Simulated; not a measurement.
# SeY, a composed functional: a self-consistent calculation at fixed positions

Program: an electronic-structure code (development build), plane waves with its own PAW datasets. The cell is a known structure type with other elements put in, then strained and with its atoms displaced. It was generated, and needn't be a real material.

## Input

Lengths are in Å, energies in eV and positions fractional. Keys for the starting density, mixing and convergence are left out.

```yaml
crystal:
  lattice:
    - [0.010615, 3.058824, 3.068381]
    - [3.080808, -0.010499, 3.089495]
    - [3.069759, 3.068888, 0.00055]
  atoms:
    - { symbol: Se, position: [0.43525, 0.49683, 0.520108] }
    - { symbol: "Y", position: [0.995284, 0.07015, 0.00848] }
kpoints:
  mp_grid: { grid: [5, 5, 5], shift: [0.5, 0.5, 0.0] }
magnetization:
  spin_polarized: false
scf:
  occupations: { method: gaussian, width: 0.0647 }
  lower_state_search: "off"
hamiltonian:
  pseudopotentials: { kind: paw }
  xc: { exchange: { slater: 0.23, pbe: 0.77 }, correlation: pbesol }
basis:
  ecutwfc: 420
```

## Result

- Free energy: -9272.0399 eV per cell, -4636.0200 eV per atom (its zero depends on the PAW datasets)
- Energy extrapolated to zero smearing: -9272.0385 eV per cell
- Valence electrons: 27
- k-points at the start of the run: 63
- Spin: not polarised

Electrons near each atom are the smooth valence density's integral over a sphere (radii in Å: Se 1.40, Y 1.40). The spheres may overlap, only waves up to 11 Å⁻¹ are summed, and the values aren't ionic charges.

| Atom | Electrons |
|---|---|
| Se 1 | 15.10 |
| Y 2 | 8.82 |

Long-wave Fourier components of the smooth valence density, as its integral over the cell times exp(-iG·r), in electrons:

| h k l | d, Å | Re | Im |
|---|---|---|---|
| 0 1 0 | 3.564 | -6.47 | -2.94 |
| 1 1 1 | 3.548 | -5.96 | -6.41 |
| 0 0 1 | 3.547 | -5.79 | 1.19 |
| 1 0 0 | 3.532 | -4.88 | -4.61 |
| 1 1 0 | 3.079 | 15.0 | 2.42 |
| 0 1 1 | 3.070 | 15.7 | -3.73 |
| 1 0 1 | 3.069 | 16.0 | 2.92 |
| 1 2 1 | 2.182 | 10.1 | 0.02 |
| 0 1 -1 | 2.181 | 11.4 | -0.02 |
| 1 -1 0 | 2.171 | 10.8 | 4.70 |
| 1 1 2 | 2.170 | 11.2 | -0.20 |
| 2 1 1 | 2.166 | 9.39 | 4.06 |
| 1 0 -1 | 2.166 | 10.5 | 4.54 |
| 1 2 0 | 1.863 | -4.80 | -4.91 |

This state isn't known to be the ground state.
